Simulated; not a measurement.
# RhTb, a composed functional: a self-consistent calculation at fixed positions

Program: an electronic-structure code (development build), plane waves with its own PAW datasets. The cell is a known structure type with other elements put in, at an estimated volume. It was generated, and needn't be a real material.

## Input

Lengths are in Å, energies in eV and positions fractional. Keys for the starting density, mixing and convergence are left out.

```yaml
crystal:
  lattice:
    - [3.46019, 0.0, 0.0]
    - [0.0, 3.46019, 0.0]
    - [0.0, 0.0, 3.46019]
  atoms:
    - { symbol: Rh, position: [0.5, 0.5, 0.5] }
    - { symbol: Tb, position: [0.0, 0.0, 0.0] }
kpoints:
  mp_grid: { grid: [5, 5, 5], shift: [0.0, 0.0, 0.0] }
magnetization:
  spin_polarized: false
scf:
  occupations: { method: fermi_dirac, width: 0.0204 }
  lower_state_search: "off"
hamiltonian:
  pseudopotentials: { kind: paw }
  xc: { exchange: { slater: 0.87, rpw86: 0.13 }, correlation: lyp }
basis:
  ecutwfc: 420
```

## Result

- Free energy: -15945.5654 eV per cell, -7972.7827 eV per atom (its zero depends on the PAW datasets)
- Energy extrapolated to zero smearing: -15945.5295 eV per cell
- Valence electrons: 36
- k-points at the start of the run: 10
- Spin: not polarised

Electrons near each atom are the smooth valence density's integral over a sphere (radii in Å: Rh 1.40, Tb 1.40). The spheres may overlap, only waves up to 11 Å⁻¹ are summed, and the values aren't ionic charges.

| Atom | Electrons |
|---|---|
| Rh 1 | 16.13 |
| Tb 2 | 16.96 |

Long-wave Fourier components of the smooth valence density, as its integral over the cell times exp(-iG·r), in electrons:

| h k l | d, Å | Re | Im |
|---|---|---|---|
| 0 0 1 | 3.460 | 0.91 | 0.00 |
| 0 1 0 | 3.460 | 0.91 | 0.00 |
| 1 0 0 | 3.460 | 0.91 | 0.00 |
| 0 1 1 | 2.447 | 18.4 | 0.00 |
| 0 1 -1 | 2.447 | 18.4 | 0.00 |
| 1 0 1 | 2.447 | 18.4 | 0.00 |
| 1 0 -1 | 2.447 | 18.4 | 0.00 |
| 1 1 0 | 2.447 | 18.4 | 0.00 |
| 1 -1 0 | 2.447 | 18.4 | 0.00 |
| 1 1 1 | 1.998 | 1.10 | 0.00 |
| 1 1 -1 | 1.998 | 1.10 | 0.00 |
| 1 -1 1 | 1.998 | 1.10 | 0.00 |
| 1 -1 -1 | 1.998 | 1.10 | 0.00 |
| 0 0 2 | 1.730 | 11.3 | 0.00 |

This state isn't known to be the ground state.
